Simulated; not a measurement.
# Be5Au, a composed functional: a self-consistent calculation at fixed positions

Program: an electronic-structure code (development build), plane waves with its own PAW datasets. The cell is a known structure type with other elements put in, at an estimated volume, with no exact symmetry. It was generated, and needn't be a real material.

## Input

Lengths are in Å, energies in eV and positions fractional. Keys for the starting density, mixing and convergence are left out.

```yaml
crystal:
  lattice:
    - [0.00935707, 3.07611898, 3.0482342]
    - [2.94707947, 0.01165866, 3.04593261]
    - [2.92721107, 3.05394899, 0.03152706]
  atoms:
    - { symbol: Be, position: [0.604409, 0.66716, 0.607297] }
    - { symbol: Be, position: [0.142468, 0.602846, 0.623068] }
    - { symbol: Be, position: [0.621375, 0.640618, 0.12126] }
    - { symbol: Be, position: [0.632329, 0.111761, 0.636284] }
    - { symbol: Au, position: [0.007331, 0.986453, 0.004403] }
    - { symbol: Be, position: [0.228363, 0.256418, 0.24463] }
kpoints:
  mp_grid: { grid: [5, 5, 5], shift: [0.0, 0.5, 0.5] }
magnetization:
  spin_polarized: false
scf:
  occupations: { method: fermi_dirac }
  lower_state_search: "off"
hamiltonian:
  pseudopotentials: { kind: paw }
  xc: { exchange: { pbe: 0.56, b88: 0.44 }, correlation: lyp }
basis:
  ecutwfc: 420
```

## Result

- Free energy: -13616.1772 eV per cell, -2269.3629 eV per atom (its zero depends on the PAW datasets)
- Energy extrapolated to zero smearing: -13616.1553 eV per cell
- Valence electrons: 29
- k-points at the start of the run: 63
- Spin: not polarised

Electrons near each atom are the smooth valence density's integral over a sphere (radii in Å: Be 1.31, Au 1.40). The spheres may overlap, only waves up to 11 Å⁻¹ are summed, and the values aren't ionic charges.

| Atom | Electrons |
|---|---|
| Be 1 | 2.58 |
| Be 2 | 2.53 |
| Be 3 | 2.56 |
| Be 4 | 2.55 |
| Au 5 | 18.26 |
| Be 6 | 1.98 |

Long-wave Fourier components of the smooth valence density, as its integral over the cell times exp(-iG·r), in electrons:

| h k l | d, Å | Re | Im |
|---|---|---|---|
| 1 1 1 | 3.491 | 11.7 | -0.32 |
| 1 0 0 | 3.476 | 11.8 | -0.26 |
| 0 1 0 | 3.474 | 12.0 | 1.77 |
| 0 0 1 | 3.443 | 11.8 | 0.08 |
| 1 0 1 | 3.059 | 11.4 | -0.96 |
| 1 1 0 | 3.031 | 11.0 | 0.40 |
| 0 1 1 | 2.932 | 10.9 | 0.68 |
| 2 1 1 | 2.165 | 8.18 | -0.25 |
| 0 1 -1 | 2.141 | 7.95 | 0.81 |
| 1 -1 0 | 2.121 | 7.80 | -0.81 |
| 1 2 1 | 2.118 | 7.85 | 0.78 |
| 1 1 2 | 2.113 | 7.85 | -0.12 |
| 1 0 -1 | 2.097 | 7.75 | -0.09 |
| 2 0 1 | 1.841 | 5.89 | -0.79 |

This state isn't known to be the ground state.
